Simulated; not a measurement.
# K3Au3Sb2, PBE: a self-consistent calculation at fixed positions

Program: an electronic-structure code (development build), plane waves with its own PAW datasets. The cell is strained, with displaced atoms. It was generated, and needn't be a real material.

## Input

Lengths are in Å, energies in eV and positions fractional. Keys for the starting density, mixing and convergence are left out.

```yaml
crystal:
  lattice:
    - [6.131531, 0.013092, 0.103179]
    - [-3.054427, 5.388367, -0.031293]
    - [-2.94257, 1.818883, 7.242025]
  atoms:
    - { symbol: K, position: [0.489205, 0.471956, 0.527073] }
    - { symbol: Au, position: [0.492349, 0.027962, 0.988822] }
    - { symbol: Au, position: [0.989442, 0.496621, 0.99741] }
    - { symbol: Au, position: [0.49742, 0.499537, 0.991782] }
    - { symbol: Sb, position: [0.250132, 0.784353, 0.724204] }
    - { symbol: Sb, position: [0.760115, 0.236848, 0.291469] }
    - { symbol: K, position: [0.084113, 0.935714, 0.239514] }
    - { symbol: K, position: [0.904618, 0.051768, 0.754787] }
kpoints:
  mp_grid: { grid: [4, 4, 3], shift: [0.5, 0.0, 0.0] }
magnetization:
  spin_polarized: false
scf:
  occupations: { method: fermi_dirac }
  lower_state_search: "off"
hamiltonian:
  pseudopotentials: { kind: paw }
  xc: pbe
basis:
  ecutwfc: 420
```

## Result

- Free energy: -57033.8819 eV per cell, -7129.2352 eV per atom (its zero depends on the PAW datasets)
- Energy extrapolated to zero smearing: -57033.8812 eV per cell
- Valence electrons: 114
- k-points at the start of the run: 24
- Spin: not polarised

Electrons near each atom are the smooth valence density's integral over a sphere (radii in Å: K 1.40, Au 1.40, Sb 1.40). The spheres may overlap, only waves up to 11 Å⁻¹ are summed, and the values aren't ionic charges.

| Atom | Electrons |
|---|---|
| K 1 | 7.81 |
| Au 2 | 17.84 |
| Au 3 | 17.82 |
| Au 4 | 17.79 |
| Sb 5 | 13.22 |
| Sb 6 | 13.16 |
| K 7 | 7.85 |
| K 8 | 7.87 |

Long-wave Fourier components of the smooth valence density, as its integral over the cell times exp(-iG·r), in electrons:

| h k l | d, Å | Re | Im |
|---|---|---|---|
| 0 0 1 | 7.284 | 39.5 | 4.01 |
| 0 1 0 | 5.229 | -6.36 | -4.15 |
| 1 0 0 | 5.225 | -10.4 | -0.04 |
| 1 -1 -1 | 5.139 | -10.4 | -4.15 |
| 0 1 1 | 4.851 | -27.2 | 0.04 |
| 1 -1 0 | 4.831 | -23.8 | -5.56 |
| 1 0 -1 | 4.736 | -24.5 | 3.00 |
| 1 0 1 | 3.882 | 6.70 | -4.14 |
| 0 1 -1 | 3.824 | 7.32 | -1.15 |
| 1 -1 -2 | 3.764 | 5.88 | 1.76 |
| 0 0 2 | 3.642 | 15.5 | 3.28 |
| 1 -1 1 | 3.419 | -18.8 | -2.40 |
| 0 1 2 | 3.408 | -23.0 | -3.24 |
| 1 0 -2 | 3.329 | -18.8 | 1.03 |

This state isn't known to be the ground state.
